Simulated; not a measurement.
# Fe4Cr4P4, r2SCAN: a self-consistent calculation at fixed positions

Program: an electronic-structure code (development build), plane waves with its own PAW datasets. The cell is strained, with displaced atoms. It was generated, and needn't be a real material.

## Input

Lengths are in Å, energies in eV and positions fractional. Keys for the starting density, mixing and convergence are left out.

```yaml
crystal:
  lattice:
    - [5.779188, 0.062501, -0.07487]
    - [0.038242, 3.539915, 0.018512]
    - [-0.085459, 0.034534, 6.614883]
  atoms:
    - { symbol: Fe, position: [0.142199, 0.264983, 0.55848] }
    - { symbol: Fe, position: [0.353312, 0.750004, 0.062679] }
    - { symbol: Fe, position: [0.637996, 0.25225, 0.935639] }
    - { symbol: Fe, position: [0.848839, 0.749919, 0.441353] }
    - { symbol: Cr, position: [0.023889, 0.256636, 0.169021] }
    - { symbol: Cr, position: [0.476462, 0.74706, 0.676474] }
    - { symbol: Cr, position: [0.528126, 0.246852, 0.330267] }
    - { symbol: Cr, position: [0.978207, 0.745661, 0.827052] }
    - { symbol: P, position: [0.771219, 0.24979, 0.629563] }
    - { symbol: P, position: [0.730396, 0.752228, 0.123381] }
    - { symbol: P, position: [0.260912, 0.256863, 0.878347] }
    - { symbol: P, position: [0.229622, 0.755731, 0.37414] }
kpoints:
  mp_grid: { grid: [3, 5, 3], shift: [0.0, 0.0, 0.5] }
magnetization:
  spin_polarized: false
scf:
  occupations: { method: fermi_dirac, width: 0.1261 }
  lower_state_search: "off"
hamiltonian:
  pseudopotentials: { kind: paw }
  xc: r2scan
basis:
  ecutwfc: 500
```

## Result

- Free energy: -34514.2972 eV per cell, -2876.1914 eV per atom (its zero depends on the PAW datasets)
- Energy extrapolated to zero smearing: -34513.9594 eV per cell
- Valence electrons: 140
- k-points at the start of the run: 23
- Spin: not polarised

Electrons near each atom are the smooth valence density's integral over a sphere (radii in Å: Fe 1.40, Cr 1.40, P 1.39). The spheres may overlap, only waves up to 11 Å⁻¹ are summed, and the values aren't ionic charges.

| Atom | Electrons |
|---|---|
| Fe 1 | 16.72 |
| Fe 2 | 16.76 |
| Fe 3 | 16.75 |
| Fe 4 | 16.71 |
| Cr 5 | 13.68 |
| Cr 6 | 13.64 |
| Cr 7 | 13.64 |
| Cr 8 | 13.72 |
| P 9 | 5.60 |
| P 10 | 5.54 |
| P 11 | 5.61 |
| P 12 | 5.52 |

Long-wave Fourier components of the smooth valence density, as its integral over the cell times exp(-iG·r), in electrons:

| h k l | d, Å | Re | Im |
|---|---|---|---|
| 0 0 1 | 6.613 | 0.14 | 0.57 |
| 1 0 0 | 5.777 | -0.28 | 0.17 |
| 1 0 -1 | 4.408 | -10.5 | -1.15 |
| 1 0 1 | 4.295 | -10.8 | -1.29 |
| 0 1 0 | 3.539 | -2.07 | 0.06 |
| 0 0 2 | 3.307 | 12.8 | 0.41 |
| 0 1 1 | 3.135 | -10.4 | -0.69 |
| 0 1 -1 | 3.106 | 11.3 | 0.92 |
| 1 1 0 | 3.048 | -1.25 | 0.73 |
| 1 -1 0 | 2.989 | -1.23 | 0.97 |
| 1 0 -2 | 2.902 | 23.4 | 1.05 |
| 2 0 0 | 2.888 | 17.6 | -1.52 |
| 1 0 2 | 2.838 | -22.2 | -1.59 |
| 1 1 -1 | 2.772 | 26.4 | -0.71 |

This state isn't known to be the ground state.
